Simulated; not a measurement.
# Tb3Mn3SiGa2, PBE: a self-consistent calculation at fixed positions

Program: an electronic-structure code (development build), plane waves with its own PAW datasets. The cell matches entry 1532926 of the Crystallography Open Database, at 1.000 times its volume per atom.

## Input

Lengths are in Å, energies in eV and positions fractional. Keys for the starting density, mixing and convergence are left out.

```yaml
crystal:
  lattice:
    - [6.98951088, 0.0, 0.0]
    - [-3.49475544, 6.05309641, 0.0]
    - [0.0, 0.0, 4.27370093]
  atoms:
    - { symbol: Tb, position: [0.564, 0.0, 0.5], spin: 6.0 }
    - { symbol: Tb, position: [0.436, 0.436, 0.5], spin: -6.0 }
    - { symbol: Tb, position: [0.0, 0.564, 0.5], spin: 6.0 }
    - { symbol: Mn, position: [0.244, 0.0, 0.0], spin: -4.5 }
    - { symbol: Mn, position: [0.756, 0.756, 0.0], spin: 4.5 }
    - { symbol: Mn, position: [0.0, 0.244, 0.0], spin: -4.5 }
    - { symbol: Si, position: [0.0, 0.0, 0.5], spin: 0.0 }
    - { symbol: Ga, position: [0.3333, 0.6667, 0.0], spin: 0.0 }
    - { symbol: Ga, position: [0.6667, 0.3333, 0.0], spin: 0.0 }
kpoints:
  mp_grid: { grid: [3, 3, 4], shift: [0.0, 0.0, 0.5] }
magnetization:
  spin_polarized: true
scf:
  occupations: { method: fermi_dirac, width: 0.0387 }
hamiltonian:
  pseudopotentials: { kind: paw }
  xc: pbe
basis:
  ecutwfc: 420
```

## Result

- Free energy: -49731.9547 eV per cell, -5525.7727 eV per atom (its zero depends on the PAW datasets)
- Energy extrapolated to zero smearing: -49731.9229 eV per cell
- Valence electrons: 132
- k-points at the start of the run: 18 (the crystal's symmetry wasn't imposed)
- Spin: collinear
- Total spin moment of the cell: about 2.4 μB

Electrons near each atom are the smooth valence density's integral over a sphere (radii in Å: Tb 1.40, Mn 1.40, Si 1.40, Ga 1.40). The spheres may overlap, only waves up to 11 Å⁻¹ are summed, and the values aren't ionic charges. The spin moments are the program's own, from other spheres that don't overlap.

| Atom | Electrons | Spin moment, μB |
|---|---|---|
| Tb 1 | 16.78 | 5.92 |
| Tb 2 | 16.77 | -5.92 |
| Tb 3 | 16.78 | 5.92 |
| Mn 4 | 14.15 | -3.49 |
| Mn 5 | 14.15 | 3.50 |
| Mn 6 | 14.15 | -3.49 |
| Si 7 | 3.25 | 0.02 |
| Ga 8 | 12.31 | 0.01 |
| Ga 9 | 12.31 | 0.01 |

Long-wave Fourier components of the smooth valence density, as its integral over the cell times exp(-iG·r), in electrons:

| h k l | d, Å | Re | Im |
|---|---|---|---|
| 0 1 0 | 6.053 | -8.01 | -0.01 |
| 1 0 0 | 6.053 | -8.01 | -0.01 |
| 1 -1 0 | 6.053 | -8.02 | 0.00 |
| 0 0 1 | 4.274 | 13.1 | 0.00 |
| 1 1 0 | 3.495 | -3.72 | -2.41 |
| 1 -2 0 | 3.495 | -3.72 | -2.37 |
| 2 -1 0 | 3.495 | -3.72 | 2.37 |
| 0 1 1 | 3.491 | 11.4 | -0.02 |
| 0 1 -1 | 3.491 | 11.4 | -0.02 |
| 1 0 1 | 3.491 | 11.4 | -0.02 |
| 1 0 -1 | 3.491 | 11.4 | -0.02 |
| 1 -1 1 | 3.491 | 11.4 | 0.00 |
| 1 -1 -1 | 3.491 | 11.4 | 0.00 |
| 0 2 0 | 3.026 | 9.20 | 0.02 |

This state isn't known to be the ground state. An open f shell has many self-consistent states, and a run often ends in a higher one.
